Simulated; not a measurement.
# CaPd2Si2, a composed functional: a self-consistent calculation at fixed positions

Program: an electronic-structure code (development build), plane waves with its own PAW datasets. The cell is a known structure type with other elements put in, then strained and with its atoms displaced. It was generated, and needn't be a real material.

## Input

Lengths are in Å, energies in eV and positions fractional. Keys for the starting density, mixing and convergence are left out.

```yaml
crystal:
  lattice:
    - [0.067933, 4.226337, -0.02828]
    - [4.212275, 0.067933, -0.025815]
    - [2.170043, 2.179932, -4.756528]
  atoms:
    - { symbol: Ca, position: [0.034436, 0.004587, 0.989774] }
    - { symbol: Pd, position: [0.732318, 0.235558, 0.488456] }
    - { symbol: Pd, position: [0.235063, 0.755151, 0.507022] }
    - { symbol: Si, position: [0.364534, 0.358769, 0.304968] }
    - { symbol: Si, position: [0.625258, 0.632367, 0.717382] }
kpoints:
  mp_grid: { grid: [3, 3, 2], shift: [0, 0, 0] }
magnetization:
  spin_polarized: false
scf:
  occupations: { method: fermi_dirac }
hamiltonian:
  pseudopotentials: { kind: paw }
  xc:
    exchange: pbe
    correlation: pbe
    exx: { coeff: 0.338, omega: 0.194 }
basis:
  ecutwfc: 420
```

## Result

The hybrid ran on the mesh above. Its free energy and density were then corrected to a 5×5×4 mesh, by adding the change that a PBE run showed between the two meshes.

- Free energy: -17046.4994 eV per cell, -3409.2999 eV per atom (its zero depends on the PAW datasets)
- Valence electrons: 54
- k-points at the start of the run: 10
- Spin: not polarised

Electrons near each atom are the smooth valence density's integral over a sphere (radii in Å: Ca 1.40, Pd 1.40, Si 1.40). The spheres may overlap, only waves up to 11 Å⁻¹ are summed, and the values aren't ionic charges.

| Atom | Electrons |
|---|---|
| Ca 1 | 8.45 |
| Pd 2 | 17.89 |
| Pd 3 | 17.86 |
| Si 4 | 4.01 |
| Si 5 | 3.76 |

Long-wave Fourier components of the smooth valence density, as its integral over the cell times exp(-iG·r), in electrons:

| h k l | d, Å | Re | Im |
|---|---|---|---|
| 0 0 1 | 4.729 | -23.6 | 0.16 |
| 1 0 1 | 3.876 | 6.59 | -0.74 |
| 0 1 1 | 3.864 | 1.38 | 0.18 |
| 1 0 0 | 3.838 | 3.78 | -1.57 |
| 0 1 0 | 3.829 | 5.99 | -0.22 |
| 1 1 1 | 3.031 | -15.5 | -4.48 |
| 1 -1 0 | 2.936 | -15.6 | -2.72 |
| 1 1 2 | 2.573 | 24.0 | 2.70 |
| 1 0 2 | 2.543 | 3.31 | -0.89 |
| 0 1 2 | 2.538 | 9.33 | 0.55 |
| 1 1 0 | 2.531 | 24.3 | 1.51 |
| 1 0 -1 | 2.511 | 4.48 | -1.30 |
| 0 1 -1 | 2.509 | 5.56 | -0.34 |
| 1 -1 1 | 2.495 | 23.9 | 1.20 |

This state isn't known to be the ground state.
